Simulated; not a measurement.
# GdEu, PBE: a self-consistent calculation at fixed positions

Program: an electronic-structure code (development build), plane waves with its own PAW datasets. The cell is a known structure type with other elements put in, at an estimated volume. It was generated, and needn't be a real material.

## Input

Lengths are in Å, energies in eV and positions fractional. Keys for the starting density, mixing and convergence are left out.

```yaml
crystal:
  lattice:
    - [0.0, 3.05848848, 3.05848848]
    - [3.05848848, 0.0, 3.05848848]
    - [3.05848848, 3.05848848, 0.0]
  atoms:
    - { symbol: Gd, position: [0.0, 0.0, 0.0] }
    - { symbol: Eu, position: [0.5, 0.5, 0.5] }
kpoints:
  mp_grid: { grid: [5, 5, 5], shift: [0.0, 0.0, 0.0] }
magnetization:
  spin_polarized: true
scf:
  occupations: { method: cold, width: 0.039 }
hamiltonian:
  pseudopotentials: { kind: paw }
  xc: pbe
basis:
  ecutwfc: 420
```

## Result

- Free energy: -18097.2404 eV per cell, -9048.6202 eV per atom (its zero depends on the PAW datasets)
- Energy extrapolated to zero smearing: -18097.2400 eV per cell
- Valence electrons: 35
- k-points at the start of the run: 10
- Spin: collinear
- Total spin moment of the cell: about 15.1 μB

Electrons near each atom are the smooth valence density's integral over a sphere (radii in Å: Gd 1.40, Eu 1.40). The spheres may overlap, only waves up to 11 Å⁻¹ are summed, and the values aren't ionic charges. The spin moments are the program's own, from other spheres that don't overlap.

| Atom | Electrons | Spin moment, μB |
|---|---|---|
| Gd 1 | 15.96 | 7.41 |
| Eu 2 | 15.07 | 6.94 |

Long-wave Fourier components of the smooth valence density, as its integral over the cell times exp(-iG·r), in electrons:

| h k l | d, Å | Re | Im |
|---|---|---|---|
| 0 0 1 | 3.532 | 0.77 | 0.00 |
| 0 1 0 | 3.532 | 0.77 | 0.00 |
| 1 0 0 | 3.532 | 0.77 | 0.00 |
| 1 1 1 | 3.532 | 0.77 | 0.00 |
| 0 1 1 | 3.058 | 20.3 | 0.00 |
| 1 0 1 | 3.058 | 20.3 | 0.00 |
| 1 1 0 | 3.058 | 20.3 | 0.00 |
| 0 1 -1 | 2.163 | 14.1 | 0.00 |
| 1 0 -1 | 2.163 | 14.1 | 0.00 |
| 1 1 2 | 2.163 | 14.1 | 0.00 |
| 1 2 1 | 2.163 | 14.1 | 0.00 |
| 1 -1 0 | 2.163 | 14.1 | 0.00 |
| 2 1 1 | 2.163 | 14.1 | 0.00 |
| 0 1 2 | 1.844 | 0.50 | 0.00 |

This state isn't known to be the ground state.
